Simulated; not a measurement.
# Au3Y3Sn3, r2SCAN: a self-consistent calculation at fixed positions

Program: an electronic-structure code (development build), plane waves with its own PAW datasets. The cell is a known structure type with other elements put in, at an estimated volume. It was generated, and needn't be a real material.

## Input

Lengths are in Å, energies in eV and positions fractional. Keys for the starting density, mixing and convergence are left out.

```yaml
crystal:
  lattice:
    - [3.83166, 6.636628, 0.0]
    - [-3.83166, 6.636628, 0.0]
    - [0.0, 0.0, 3.892938]
  atoms:
    - { symbol: Au, position: [0.3333, 0.3334, 0.0] }
    - { symbol: Au, position: [0.6667, 0.6666, 0.0] }
    - { symbol: "Y", position: [0.585, 0.415, 0.5] }
    - { symbol: "Y", position: [0.415, 0.0, 0.5] }
    - { symbol: "Y", position: [0.0, 0.585, 0.5] }
    - { symbol: Au, position: [0.0, 0.0, 0.5] }
    - { symbol: Sn, position: [0.245, 0.755, 0.0] }
    - { symbol: Sn, position: [0.755, 0.0, 0.0] }
    - { symbol: Sn, position: [0.0, 0.245, 0.0] }
kpoints:
  mp_grid: { grid: [3, 3, 5], shift: [0.0, 0.0, 0.0] }
magnetization:
  spin_polarized: false
scf:
  occupations: { method: fermi_dirac, width: 0.0608 }
  lower_state_search: "off"
hamiltonian:
  pseudopotentials: { kind: paw }
  xc: r2scan
basis:
  ecutwfc: 500
```

## Result

- Free energy: -69192.0957 eV per cell, -7688.0106 eV per atom (its zero depends on the PAW datasets)
- Energy extrapolated to zero smearing: -69192.0691 eV per cell
- Valence electrons: 132
- k-points at the start of the run: 12
- Spin: not polarised

Electrons near each atom are the smooth valence density's integral over a sphere (radii in Å: Au 1.40, Y 1.40, Sn 1.40). The spheres may overlap, only waves up to 11 Å⁻¹ are summed, and the values aren't ionic charges.

| Atom | Electrons |
|---|---|
| Au 1 | 18.02 |
| Au 2 | 18.02 |
| Y 3 | 8.84 |
| Y 4 | 8.84 |
| Y 5 | 8.84 |
| Au 6 | 18.22 |
| Sn 7 | 12.41 |
| Sn 8 | 12.41 |
| Sn 9 | 12.41 |

Long-wave Fourier components of the smooth valence density, as the integral over the cell of the density times exp(-iG·r), in electrons:

| h k l | d, Å | Re | Im |
|---|---|---|---|
| 0 1 0 | 6.637 | 6.40 | 0.00 |
| 1 0 0 | 6.637 | 6.42 | 0.00 |
| 1 1 0 | 6.637 | 6.42 | 0.00 |
| 0 0 1 | 3.893 | 23.5 | 0.00 |
| 1 2 0 | 3.832 | 24.7 | 6.43 |
| 1 -1 0 | 3.832 | 24.7 | 6.43 |
| 2 1 0 | 3.832 | 24.7 | -6.43 |
| 0 1 1 | 3.358 | -11.9 | 0.00 |
| 0 1 -1 | 3.358 | -11.9 | 0.00 |
| 1 0 1 | 3.358 | -11.9 | 0.00 |
| 1 0 -1 | 3.358 | -11.9 | 0.00 |
| 1 1 1 | 3.358 | -11.9 | 0.00 |
| 1 1 -1 | 3.358 | -11.9 | 0.00 |
| 0 2 0 | 3.318 | 2.41 | 0.00 |

This state isn't known to be the ground state.
